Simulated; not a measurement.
# Ni4Hf2, PBE0: a self-consistent calculation at fixed positions

Program: an electronic-structure code (development build), plane waves with its own PAW datasets. The cell is strained, with displaced atoms. It was generated, and needn't be a real material.

## Input

Lengths are in Å, energies in eV and positions fractional. Keys for the starting density, mixing and convergence are left out.

```yaml
crystal:
  lattice:
    - [-0.055121, 3.284955, 3.348629]
    - [3.393045, -0.060671, 3.354179]
    - [3.408365, 3.305826, -0.075991]
  atoms:
    - { symbol: Ni, position: [0.635293, 0.58566, 0.643026] }
    - { symbol: Ni, position: [0.103237, 0.633701, 0.612458] }
    - { symbol: Ni, position: [0.610509, 0.657073, 0.162175] }
    - { symbol: Ni, position: [0.56079, 0.138679, 0.657598] }
    - { symbol: Hf, position: [0.998994, 0.999403, 0.004413] }
    - { symbol: Hf, position: [0.278608, 0.218849, 0.256556] }
kpoints:
  mp_grid: { grid: [3, 3, 3], shift: [0, 0, 0] }
magnetization:
  spin_polarized: false
scf:
  occupations: { method: methfessel_paxton, width: 0.1662 }
hamiltonian:
  pseudopotentials: { kind: paw }
  xc: pbe0
basis:
  ecutwfc: 420
```

## Result

The hybrid ran on the mesh above. Its free energy and density were then corrected to a 5×5×5 mesh, by adding the change that a PBE run showed between the two meshes.

- Free energy: -54790.8813 eV per cell, -9131.8135 eV per atom (its zero depends on the PAW datasets)
- Valence electrons: 124
- k-points at the start of the run: 14
- Spin: not polarised

Electrons near each atom are the smooth valence density's integral over a sphere (radii in Å: Ni 1.38, Hf 1.40). The spheres may overlap, only waves up to 11 Å⁻¹ are summed, and the values aren't ionic charges.

| Atom | Electrons |
|---|---|
| Ni 1 | 18.33 |
| Ni 2 | 18.25 |
| Ni 3 | 18.33 |
| Ni 4 | 18.30 |
| Hf 5 | 24.16 |
| Hf 6 | 24.20 |

Long-wave Fourier components of the smooth valence density, as its integral over the cell times exp(-iG·r), in electrons:

| h k l | d, Å | Re | Im |
|---|---|---|---|
| 0 0 1 | 3.946 | -2.12 | 0.89 |
| 0 1 0 | 3.924 | 2.24 | 0.54 |
| 1 0 0 | 3.913 | -7.23 | -2.03 |
| 1 1 1 | 3.829 | -1.58 | 0.43 |
| 0 1 1 | 3.428 | 12.8 | -5.19 |
| 1 1 0 | 3.388 | -4.71 | -0.56 |
| 1 0 1 | 3.325 | -0.32 | 3.72 |
| 1 0 -1 | 2.435 | 27.8 | 1.45 |
| 0 1 -1 | 2.403 | 27.9 | 4.74 |
| 1 -1 0 | 2.401 | 28.7 | -13.5 |
| 1 2 1 | 2.385 | 27.6 | -6.79 |
| 1 1 2 | 2.372 | 30.4 | 7.21 |
| 2 1 1 | 2.345 | 26.8 | -3.72 |
| 1 -1 -1 | 2.073 | 18.3 | 35.9 |

This state isn't known to be the ground state.
